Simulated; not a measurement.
# SnSe4Cu2K, r2SCAN: a self-consistent calculation at fixed positions

Program: an electronic-structure code (development build), plane waves with its own PAW datasets. The cell is a known structure type with other elements put in, at an estimated volume. It was generated, and needn't be a real material.

## Input

Lengths are in Å, energies in eV and positions fractional. Keys for the starting density, mixing and convergence are left out.

```yaml
crystal:
  lattice:
    - [0.0, 5.957517, 0.0]
    - [5.957517, 0.0, 0.0]
    - [2.978759, 2.978759, -5.835021]
  atoms:
    - { symbol: Sn, position: [0.5, 0.5, 0.0] }
    - { symbol: Se, position: [0.3973, 0.3973, 0.7236] }
    - { symbol: Se, position: [0.6027, 0.1209, 0.2764] }
    - { symbol: Se, position: [0.8791, 0.8791, 0.7236] }
    - { symbol: Se, position: [0.1209, 0.6027, 0.2764] }
    - { symbol: Cu, position: [0.75, 0.25, 0.5] }
    - { symbol: Cu, position: [0.25, 0.75, 0.5] }
    - { symbol: K, position: [0.0, 0.0, 0.0] }
kpoints:
  mp_grid: { grid: [4, 4, 3], shift: [0.5, 0.5, 0.0] }
magnetization:
  spin_polarized: true
  magnetic_field: -40.85
scf:
  occupations: { method: methfessel_paxton, width: 0.0445 }
hamiltonian:
  pseudopotentials: { kind: paw }
  xc: r2scan
basis:
  ecutwfc: 500
```

## Result

- Free energy: -42758.5571 eV per cell, -5344.8196 eV per atom (its zero depends on the PAW datasets)
- Energy extrapolated to zero smearing: -42758.5573 eV per cell
- Valence electrons: 125
- k-points at the start of the run: 16
- Spin: collinear
- Total spin moment of the cell: about -1.0 μB

Electrons near each atom are the smooth valence density's integral over a sphere (radii in Å: Sn 1.40, Se 1.40, Cu 1.40, K 1.40). The spheres may overlap, only waves up to 11 Å⁻¹ are summed, and the values aren't ionic charges. The spin moments are the program's own, from other spheres that don't overlap.

| Atom | Electrons | Spin moment, μB |
|---|---|---|
| Sn 1 | 12.25 | 0.01 |
| Se 2 | 15.13 | -0.09 |
| Se 3 | 15.13 | -0.09 |
| Se 4 | 15.12 | -0.09 |
| Se 5 | 15.13 | -0.09 |
| Cu 6 | 18.45 | -0.22 |
| Cu 7 | 18.45 | -0.22 |
| K 8 | 8.13 | -0.01 |

Long-wave Fourier components of the smooth valence density, as its integral over the cell times exp(-iG·r), in electrons:

| h k l | d, Å | Re | Im |
|---|---|---|---|
| 0 0 1 | 5.835 | -25.4 | 0.00 |
| 0 1 0 | 5.306 | -6.15 | 0.00 |
| 0 1 1 | 5.306 | -6.15 | 0.00 |
| 1 0 0 | 5.306 | -6.15 | 0.00 |
| 1 0 1 | 5.306 | -6.15 | 0.00 |
| 1 -1 0 | 4.213 | -16.0 | 0.00 |
| 1 1 1 | 4.213 | -16.0 | 0.00 |
| 1 1 2 | 3.416 | 45.2 | -46.4 |
| 1 -1 1 | 3.416 | 45.2 | 46.4 |
| 1 -1 -1 | 3.416 | 45.2 | -46.4 |
| 1 1 0 | 3.416 | 45.2 | 46.4 |
| 0 1 2 | 3.257 | -0.81 | 0.00 |
| 1 0 2 | 3.257 | -0.81 | 0.00 |
| 0 1 -1 | 3.257 | -0.82 | 0.00 |

This state isn't known to be the ground state.
